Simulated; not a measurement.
# N4C4Na4S4, PBE: a self-consistent calculation at fixed positions

Program: an electronic-structure code (development build), plane waves with its own PAW datasets. The cell is strained, with displaced atoms. It was generated, and needn't be a real material.

## Input

Lengths are in Å, energies in eV and positions fractional. Keys for the starting density, mixing and convergence are left out.

```yaml
crystal:
  lattice:
    - [4.177717, -0.058926, -0.058066]
    - [-0.081796, 5.837526, 0.050094]
    - [-0.191048, 0.118737, 13.248223]
  atoms:
    - { symbol: "N", position: [0.244017, 0.717038, 0.066697] }
    - { symbol: "N", position: [0.265496, 0.78548, 0.56757] }
    - { symbol: "N", position: [0.752395, 0.294764, 0.936631] }
    - { symbol: "N", position: [0.741478, 0.209814, 0.436781] }
    - { symbol: C, position: [0.251454, 0.875631, 0.114193] }
    - { symbol: C, position: [0.255535, 0.614202, 0.614577] }
    - { symbol: C, position: [0.746634, 0.118997, 0.890837] }
    - { symbol: C, position: [0.758073, 0.378104, 0.38358] }
    - { symbol: Na, position: [0.262681, 0.927267, 0.392314] }
    - { symbol: Na, position: [0.253758, 0.566029, 0.891017] }
    - { symbol: Na, position: [0.758512, 0.053452, 0.606866] }
    - { symbol: Na, position: [0.759591, 0.437898, 0.103115] }
    - { symbol: S, position: [0.243305, 0.115604, 0.17925] }
    - { symbol: S, position: [0.236556, 0.371143, 0.687894] }
    - { symbol: S, position: [0.750313, 0.867178, 0.812829] }
    - { symbol: S, position: [0.755662, 0.604276, 0.319032] }
kpoints:
  mp_grid: { grid: [4, 3, 2], shift: [0.0, 0.5, 0.5] }
magnetization:
  spin_polarized: false
scf:
  occupations: { method: fermi_dirac }
  lower_state_search: "off"
hamiltonian:
  pseudopotentials: { kind: paw }
  xc: pbe
basis:
  ecutwfc: 420
```

## Result

- Free energy: -12098.5120 eV per cell, -756.1570 eV per atom (its zero depends on the PAW datasets)
- Energy extrapolated to zero smearing: -12098.5120 eV per cell
- Valence electrons: 96
- k-points at the start of the run: 12
- Spin: not polarised

Electrons near each atom are the smooth valence density's integral over a sphere (radii in Å: N 1.02, C 1.06, Na 1.40, S 1.32). The spheres may overlap, only waves up to 11 Å⁻¹ are summed, and the values aren't ionic charges.

| Atom | Electrons |
|---|---|
| N 1 | 5.44 |
| N 2 | 5.33 |
| N 3 | 5.24 |
| N 4 | 5.26 |
| C 5 | 4.99 |
| C 6 | 4.75 |
| C 7 | 4.50 |
| C 8 | 4.87 |
| Na 9 | 8.21 |
| Na 10 | 8.23 |
| Na 11 | 8.24 |
| Na 12 | 8.23 |
| S 13 | 5.63 |
| S 14 | 5.54 |
| S 15 | 5.37 |
| S 16 | 5.83 |

Long-wave Fourier components of the smooth valence density, as its integral over the cell times exp(-iG·r), in electrons:

| h k l | d, Å | Re | Im |
|---|---|---|---|
| 0 0 1 | 13.243 | 0.27 | 0.35 |
| 0 0 2 | 6.621 | 8.53 | -0.23 |
| 0 1 0 | 5.835 | -0.43 | 0.92 |
| 0 1 1 | 5.373 | -14.4 | -0.37 |
| 0 1 -1 | 5.307 | -13.7 | -0.25 |
| 0 1 2 | 4.415 | 0.32 | -1.59 |
| 0 0 3 | 4.414 | 0.67 | -1.22 |
| 0 1 -2 | 4.341 | 0.04 | 1.12 |
| 1 0 0 | 4.175 | 0.26 | -0.01 |
| 1 0 -1 | 4.014 | 0.87 | -0.18 |
| 1 0 1 | 3.950 | 1.03 | -0.25 |
| 1 0 -2 | 3.577 | 3.26 | 2.37 |
| 0 1 3 | 3.550 | -3.53 | -0.22 |
| 0 1 -3 | 3.492 | -3.25 | -0.94 |

This state isn't known to be the ground state.
